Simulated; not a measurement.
# TlAlSe4, r2SCAN: a self-consistent calculation at fixed positions

Program: an electronic-structure code (development build), plane waves with its own PAW datasets. The cell is a known structure type with other elements put in, at an estimated volume. It was generated, and needn't be a real material.

## Input

Lengths are in Å, energies in eV and positions fractional. Keys for the starting density, mixing and convergence are left out.

```yaml
crystal:
  lattice:
    - [4.322641, 0.0, 0.0]
    - [0.0, 4.322641, 0.0]
    - [0.0, 0.0, 7.610048]
  atoms:
    - { symbol: Tl, position: [0.0, 0.0, 0.0] }
    - { symbol: Al, position: [0.5, 0.5, 0.5] }
    - { symbol: Se, position: [0.5, 0.0, 0.5] }
    - { symbol: Se, position: [0.0, 0.5, 0.5] }
    - { symbol: Se, position: [0.5, 0.5, 0.21] }
    - { symbol: Se, position: [0.5, 0.5, 0.79] }
kpoints:
  mp_grid: { grid: [4, 4, 3], shift: [0.5, 0.5, 0.0] }
magnetization:
  spin_polarized: false
scf:
  occupations: { method: fermi_dirac }
  lower_state_search: "off"
hamiltonian:
  pseudopotentials: { kind: paw }
  xc: r2scan
basis:
  ecutwfc: 500
```

## Result

- Free energy: -33908.5084 eV per cell, -5651.4181 eV per atom (its zero depends on the PAW datasets)
- Energy extrapolated to zero smearing: -33908.4297 eV per cell
- Valence electrons: 80
- k-points at the start of the run: 6
- Spin: not polarised

Electrons near each atom are the smooth valence density's integral over a sphere (radii in Å: Tl 1.40, Al 1.40, Se 1.40). The spheres may overlap, only waves up to 11 Å⁻¹ are summed, and the values aren't ionic charges.

| Atom | Electrons |
|---|---|
| Tl 1 | 11.09 |
| Al 2 | 4.05 |
| Se 3 | 15.28 |
| Se 4 | 15.28 |
| Se 5 | 15.06 |
| Se 6 | 15.06 |

Long-wave Fourier components of the smooth valence density, as its integral over the cell times exp(-iG·r), in electrons:

| h k l | d, Å | Re | Im |
|---|---|---|---|
| 0 0 1 | 7.610 | -13.2 | 0.00 |
| 0 1 0 | 4.323 | -18.3 | 0.00 |
| 1 0 0 | 4.323 | -18.3 | 0.00 |
| 0 0 2 | 3.805 | 12.6 | 0.00 |
| 0 1 1 | 3.759 | 3.35 | 0.00 |
| 0 1 -1 | 3.759 | 3.35 | 0.00 |
| 1 0 1 | 3.759 | 3.35 | 0.00 |
| 1 0 -1 | 3.759 | 3.35 | 0.00 |
| 1 1 0 | 3.057 | 7.67 | 0.00 |
| 1 -1 0 | 3.057 | 7.67 | 0.00 |
| 0 1 2 | 2.856 | 24.6 | 0.00 |
| 0 1 -2 | 2.856 | 24.6 | 0.00 |
| 1 0 2 | 2.856 | 24.6 | 0.00 |
| 1 0 -2 | 2.856 | 24.6 | 0.00 |

This state isn't known to be the ground state.
